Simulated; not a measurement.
# As2Mg2Na2, a composed functional: a self-consistent calculation at fixed positions

Program: an electronic-structure code (development build), plane waves with its own PAW datasets. The cell matches entry 8103917 of the Crystallography Open Database, at 0.998 times its volume per atom.

## Input

Lengths are in Å, energies in eV and positions fractional. Keys for the starting density, mixing and convergence are left out.

```yaml
crystal:
  lattice:
    - [4.413899, 0.0, 0.0]
    - [0.0, 4.413899, 0.0]
    - [0.0, 0.0, 7.124994]
  atoms:
    - { symbol: As, position: [0.25, 0.25, 0.21441] }
    - { symbol: As, position: [0.75, 0.75, 0.78559] }
    - { symbol: Mg, position: [0.75, 0.25, 0.0] }
    - { symbol: Mg, position: [0.25, 0.75, 0.0] }
    - { symbol: Na, position: [0.25, 0.25, 0.63048] }
    - { symbol: Na, position: [0.75, 0.75, 0.36952] }
kpoints:
  mp_grid: { grid: [4, 4, 3], shift: [0.0, 0.0, 0.5] }
magnetization:
  spin_polarized: false
scf:
  occupations: { method: fermi_dirac }
  lower_state_search: "off"
hamiltonian:
  pseudopotentials: { kind: paw }
  xc: { exchange: r2scan, correlation: pbe }
basis:
  ecutwfc: 500
```

## Result

- Free energy: -16563.3092 eV per cell, -2760.5515 eV per atom (its zero depends on the PAW datasets)
- Energy extrapolated to zero smearing: -16563.3092 eV per cell
- Valence electrons: 68
- k-points at the start of the run: 12
- Spin: not polarised

Electrons near each atom are the smooth valence density's integral over a sphere (radii in Å: As 1.40, Mg 1.40, Na 1.40). The spheres may overlap, only waves up to 11 Å⁻¹ are summed, and the values aren't ionic charges.

| Atom | Electrons |
|---|---|
| As 1 | 14.21 |
| As 2 | 14.21 |
| Mg 3 | 9.01 |
| Mg 4 | 9.01 |
| Na 5 | 8.19 |
| Na 6 | 8.19 |

Long-wave Fourier components of the smooth valence density, as its integral over the cell times exp(-iG·r), in electrons:

| h k l | d, Å | Re | Im |
|---|---|---|---|
| 0 0 1 | 7.125 | 13.2 | 0.00 |
| 0 1 1 | 3.752 | -12.2 | 0.00 |
| 0 1 -1 | 3.752 | 12.2 | 0.00 |
| 1 0 1 | 3.752 | -12.2 | 0.00 |
| 1 0 -1 | 3.752 | 12.2 | 0.00 |
| 0 0 2 | 3.562 | -6.14 | 0.00 |
| 1 1 0 | 3.121 | -19.9 | 0.00 |
| 1 -1 0 | 3.121 | 19.9 | 0.00 |
| 1 1 1 | 2.859 | 18.4 | 0.00 |
| 1 1 -1 | 2.859 | 18.4 | 0.00 |
| 1 -1 1 | 2.859 | -18.4 | 0.00 |
| 1 -1 -1 | 2.859 | -18.4 | 0.00 |
| 0 1 2 | 2.772 | -21.2 | 0.00 |
| 0 1 -2 | 2.772 | 21.2 | 0.00 |

This state isn't known to be the ground state.
